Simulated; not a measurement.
# P4Pd4Sr2, PBE: a self-consistent calculation at fixed positions

Program: an electronic-structure code (development build), plane waves with its own PAW datasets. The cell is strained, with displaced atoms. It was generated, and needn't be a real material.

## Input

Lengths are in Å, energies in eV and positions fractional. Keys for the starting density, mixing and convergence are left out.

```yaml
crystal:
  lattice:
    - [-2.224617, 2.081069, 4.723585]
    - [4.213652, -0.007459, -0.099544]
    - [2.209699, 5.870404, -4.567418]
  atoms:
    - { symbol: P, position: [0.098827, 0.389989, 0.277896] }
    - { symbol: P, position: [0.561929, 0.365289, 0.804854] }
    - { symbol: P, position: [0.455229, 0.624272, 0.207276] }
    - { symbol: P, position: [0.89758, 0.596273, 0.693434] }
    - { symbol: Pd, position: [0.110661, 0.275436, 0.612994] }
    - { symbol: Pd, position: [0.614184, 0.242985, 0.116479] }
    - { symbol: Pd, position: [0.378373, 0.742424, 0.898923] }
    - { symbol: Pd, position: [0.856127, 0.773561, 0.385844] }
    - { symbol: Sr, position: [0.978927, 0.02081, 0.992715] }
    - { symbol: Sr, position: [0.504381, 0.003744, 0.482368] }
kpoints:
  mp_grid: { grid: [4, 5, 3], shift: [0.0, 0.0, 0.0] }
magnetization:
  spin_polarized: false
scf:
  occupations: { method: tetrahedron }
  lower_state_search: "off"
hamiltonian:
  pseudopotentials: { kind: paw }
  xc: pbe
basis:
  ecutwfc: 420
```

## Result

- Free energy: -38007.9678 eV per cell, -3800.7968 eV per atom (its zero depends on the PAW datasets)
- Valence electrons: 112
- k-points at the start of the run: 31
- Spin: not polarised

Electrons near each atom are the smooth valence density's integral over a sphere (radii in Å: P 1.39, Pd 1.40, Sr 1.40). The spheres may overlap, only waves up to 11 Å⁻¹ are summed, and the values aren't ionic charges.

| Atom | Electrons |
|---|---|
| P 1 | 5.15 |
| P 2 | 5.28 |
| P 3 | 5.74 |
| P 4 | 5.23 |
| Pd 5 | 17.58 |
| Pd 6 | 17.79 |
| Pd 7 | 17.71 |
| Pd 8 | 17.87 |
| Sr 9 | 8.30 |
| Sr 10 | 8.32 |

Long-wave Fourier components of the smooth valence density, as its integral over the cell times exp(-iG·r), in electrons:

| h k l | d, Å | Re | Im |
|---|---|---|---|
| 0 0 1 | 7.202 | 0.98 | -2.17 |
| 1 0 0 | 4.968 | -2.34 | 3.25 |
| 1 0 -1 | 4.628 | -42.5 | -5.66 |
| 1 -1 -1 | 3.904 | -0.40 | 0.77 |
| 0 1 0 | 3.764 | 3.73 | -1.23 |
| 1 0 1 | 3.704 | -0.97 | 1.34 |
| 1 -1 0 | 3.694 | 0.85 | 6.74 |
| 0 1 1 | 3.627 | 1.11 | -3.79 |
| 0 0 2 | 3.601 | 12.1 | 0.83 |
| 1 0 -2 | 3.307 | 0.11 | 1.90 |
| 1 -1 -2 | 3.219 | -0.25 | -1.10 |
| 0 1 -1 | 3.106 | -0.79 | 3.25 |
| 1 -1 1 | 2.893 | -29.1 | -2.69 |
| 0 1 2 | 2.886 | -29.2 | 5.71 |

This state isn't known to be the ground state.
